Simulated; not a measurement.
# Ga2CaAl2, PBE: a self-consistent calculation at fixed positions

Program: an electronic-structure code (development build), plane waves with its own PAW datasets. The cell matches entry 8104451 of the Crystallography Open Database, at 1.036 times its volume per atom.

## Input

Lengths are in Å, energies in eV and positions fractional. Keys for the starting density, mixing and convergence are left out.

```yaml
crystal:
  lattice:
    - [0.0, 4.328821, 0.0]
    - [4.328821, 0.0, 0.0]
    - [2.16441, 2.16441, -5.572926]
  atoms:
    - { symbol: Ga, position: [0.38767, 0.38767, 0.22466] }
    - { symbol: Ga, position: [0.61233, 0.61233, 0.77534] }
    - { symbol: Ca, position: [0.0, 0.0, 0.0] }
    - { symbol: Al, position: [0.75, 0.25, 0.5] }
    - { symbol: Al, position: [0.25, 0.75, 0.5] }
kpoints:
  mp_grid: { grid: [5, 5, 3], shift: [0.5, 0.5, 0.5] }
magnetization:
  spin_polarized: false
scf:
  occupations: { method: fermi_dirac }
  lower_state_search: "off"
hamiltonian:
  pseudopotentials: { kind: paw }
  xc: pbe
basis:
  ecutwfc: 420
```

## Result

- Free energy: -10459.5299 eV per cell, -2091.9060 eV per atom (its zero depends on the PAW datasets)
- Energy extrapolated to zero smearing: -10459.4956 eV per cell
- Valence electrons: 42
- k-points at the start of the run: 24
- Spin: not polarised

Electrons near each atom are the smooth valence density's integral over a sphere (radii in Å: Ga 1.40, Ca 1.40, Al 1.40). The spheres may overlap, only waves up to 11 Å⁻¹ are summed, and the values aren't ionic charges.

| Atom | Electrons |
|---|---|
| Ga 1 | 12.22 |
| Ga 2 | 12.22 |
| Ca 3 | 8.36 |
| Al 4 | 2.02 |
| Al 5 | 2.02 |

Long-wave Fourier components of the smooth valence density, as its integral over the cell times exp(-iG·r), in electrons:

| h k l | d, Å | Re | Im |
|---|---|---|---|
| 0 0 1 | 5.573 | 7.95 | 0.00 |
| 0 1 0 | 4.035 | -9.06 | 0.00 |
| 0 1 1 | 4.035 | -9.07 | 0.00 |
| 1 0 0 | 4.035 | -9.06 | 0.00 |
| 1 0 1 | 4.035 | -9.07 | 0.00 |
| 1 1 1 | 3.061 | 22.9 | 0.00 |
| 1 -1 0 | 3.061 | 22.9 | 0.00 |
| 0 1 2 | 2.819 | 14.5 | 0.00 |
| 0 1 -1 | 2.819 | 14.5 | 0.00 |
| 1 0 2 | 2.819 | 14.5 | 0.00 |
| 1 0 -1 | 2.819 | 14.5 | 0.00 |
| 0 0 2 | 2.787 | -10.8 | 0.00 |
| 1 1 2 | 2.683 | 8.23 | 0.00 |
| 1 1 0 | 2.683 | 8.22 | 0.00 |

This state isn't known to be the ground state.
